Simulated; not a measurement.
# Eu2N4V, a composed functional: a self-consistent calculation at fixed positions

Program: an electronic-structure code (development build), plane waves with its own PAW datasets. The cell is a known structure type with other elements put in, then strained and with its atoms displaced. It was generated, and needn't be a real material.

## Input

Lengths are in Å, energies in eV and positions fractional. Keys for the starting density, mixing and convergence are left out.

```yaml
crystal:
  lattice:
    - [0.014799, 3.82075, -0.016987]
    - [3.81632, 0.014799, -0.015393]
    - [1.940126, 1.944887, -6.082231]
  atoms:
    - { symbol: Eu, position: [0.336166, 0.376045, 0.273862] }
    - { symbol: Eu, position: [0.650836, 0.644045, 0.696943] }
    - { symbol: "N", position: [0.50898, 0.008004, 0.991039] }
    - { symbol: "N", position: [0.021874, 0.521212, 0.012211] }
    - { symbol: V, position: [0.003879, 0.030347, 0.994092] }
    - { symbol: "N", position: [0.131531, 0.173895, 0.66305] }
    - { symbol: "N", position: [0.848135, 0.79559, 0.336177] }
kpoints:
  mp_grid: { grid: [5, 5, 3], shift: [0.0, 0.0, 0.0] }
magnetization:
  spin_polarized: false
scf:
  occupations: { method: fermi_dirac }
  lower_state_search: "off"
hamiltonian:
  pseudopotentials: { kind: paw }
  xc: { exchange: { pbe: 0.77, slater: 0.23 }, correlation: pbe }
basis:
  ecutwfc: 420
```

## Result

- Free energy: -21817.5820 eV per cell, -3116.7974 eV per atom (its zero depends on the PAW datasets)
- Energy extrapolated to zero smearing: -21816.8779 eV per cell
- Valence electrons: 67
- k-points at the start of the run: 38
- Spin: not polarised

Electrons near each atom are the smooth valence density's integral over a sphere (radii in Å: Eu 1.40, N 1.02, V 1.40). The spheres may overlap, only waves up to 11 Å⁻¹ are summed, and the values aren't ionic charges.

| Atom | Electrons |
|---|---|
| Eu 1 | 14.84 |
| Eu 2 | 14.83 |
| N 3 | 4.90 |
| N 4 | 4.91 |
| V 5 | 13.61 |
| N 6 | 4.70 |
| N 7 | 4.73 |

Long-wave Fourier components of the smooth valence density, as its integral over the cell times exp(-iG·r), in electrons:

| h k l | d, Å | Re | Im |
|---|---|---|---|
| 0 0 1 | 6.066 | 8.90 | -0.32 |
| 1 0 1 | 3.653 | -3.24 | -2.57 |
| 0 1 1 | 3.649 | 1.35 | -0.51 |
| 1 0 0 | 3.635 | 1.92 | -0.73 |
| 0 1 0 | 3.632 | -2.82 | -0.25 |
| 0 0 2 | 3.033 | -4.83 | -2.66 |
| 1 0 2 | 2.789 | 16.6 | 2.35 |
| 0 1 2 | 2.787 | 18.1 | 1.57 |
| 1 0 -1 | 2.765 | 18.1 | -1.57 |
| 0 1 -1 | 2.764 | 16.7 | -4.94 |
| 1 1 1 | 2.710 | 25.0 | 2.10 |
| 1 -1 0 | 2.690 | 24.2 | 2.87 |
| 1 1 2 | 2.486 | -5.00 | -0.91 |
| 1 1 0 | 2.464 | -5.40 | -0.80 |

This state isn't known to be the ground state.
